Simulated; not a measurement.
# Ta2O5, PBE: a self-consistent calculation at fixed positions

Program: an electronic-structure code (development build), plane waves with its own PAW datasets. The cell is strained, with displaced atoms. It was generated, and needn't be a real material.

## Input

Lengths are in Å, energies in eV and positions fractional. Keys for the starting density, mixing and convergence are left out.

```yaml
crystal:
  lattice:
    - [2.70885114, 2.41468353, -0.00317648]
    - [2.71671811, -2.42343126, -0.0845756]
    - [1.99171053, -0.09938244, -5.62381515]
  atoms:
    - { symbol: Ta, position: [0.23698655, 0.22674302, 0.72527844] }
    - { symbol: Ta, position: [0.79512936, 0.77600493, 0.26461786] }
    - { symbol: O, position: [0.36806614, 0.02070183, 0.05835872] }
    - { symbol: O, position: [0.99555625, 0.64192823, 0.93103197] }
    - { symbol: O, position: [0.79107911, 0.41179571, 0.68370114] }
    - { symbol: O, position: [0.59114228, 0.24662525, 0.3071325] }
    - { symbol: O, position: [0.22125218, 0.79526197, 0.49697359] }
kpoints:
  mp_grid: { grid: [5, 5, 3], shift: [0.5, 0.0, 0.0] }
magnetization:
  spin_polarized: false
scf:
  occupations: { method: fermi_dirac }
  lower_state_search: "off"
hamiltonian:
  pseudopotentials: { kind: paw }
  xc: pbe
basis:
  ecutwfc: 420
```

## Result

- Free energy: -22702.9179 eV per cell, -3243.2740 eV per atom (its zero depends on the PAW datasets)
- Energy extrapolated to zero smearing: -22702.9137 eV per cell
- Valence electrons: 56
- k-points at the start of the run: 38
- Spin: not polarised

Electrons near each atom are the smooth valence density's integral over a sphere (radii in Å: Ta 1.40, O 0.95). The spheres may overlap, only waves up to 11 Å⁻¹ are summed, and the values aren't ionic charges.

| Atom | Electrons |
|---|---|
| Ta 1 | 11.80 |
| Ta 2 | 11.43 |
| O 3 | 5.71 |
| O 4 | 5.68 |
| O 5 | 5.93 |
| O 6 | 5.83 |
| O 7 | 5.74 |

Long-wave Fourier components of the smooth valence density, as its integral over the cell times exp(-iG·r), in electrons:

| h k l | d, Å | Re | Im |
|---|---|---|---|
| 0 0 1 | 5.588 | -1.90 | 0.04 |
| 1 0 0 | 3.519 | 2.29 | -1.22 |
| 0 1 0 | 3.489 | 1.36 | 0.39 |
| 0 1 1 | 3.389 | 12.0 | -5.57 |
| 1 0 1 | 3.320 | 11.6 | 5.83 |
| 0 0 2 | 2.794 | -7.21 | -0.52 |
| 1 0 -1 | 2.724 | -7.33 | -6.77 |
| 1 1 1 | 2.696 | -1.28 | -0.24 |
| 0 1 -1 | 2.661 | -6.09 | 7.22 |
| 1 1 0 | 2.542 | -8.08 | 0.68 |
| 0 1 2 | 2.531 | -1.35 | 7.89 |
| 1 0 2 | 2.464 | -1.73 | -8.16 |
| 1 -1 0 | 2.418 | -3.08 | -14.5 |
| 1 1 2 | 2.328 | -2.83 | 0.03 |

This state isn't known to be the ground state.
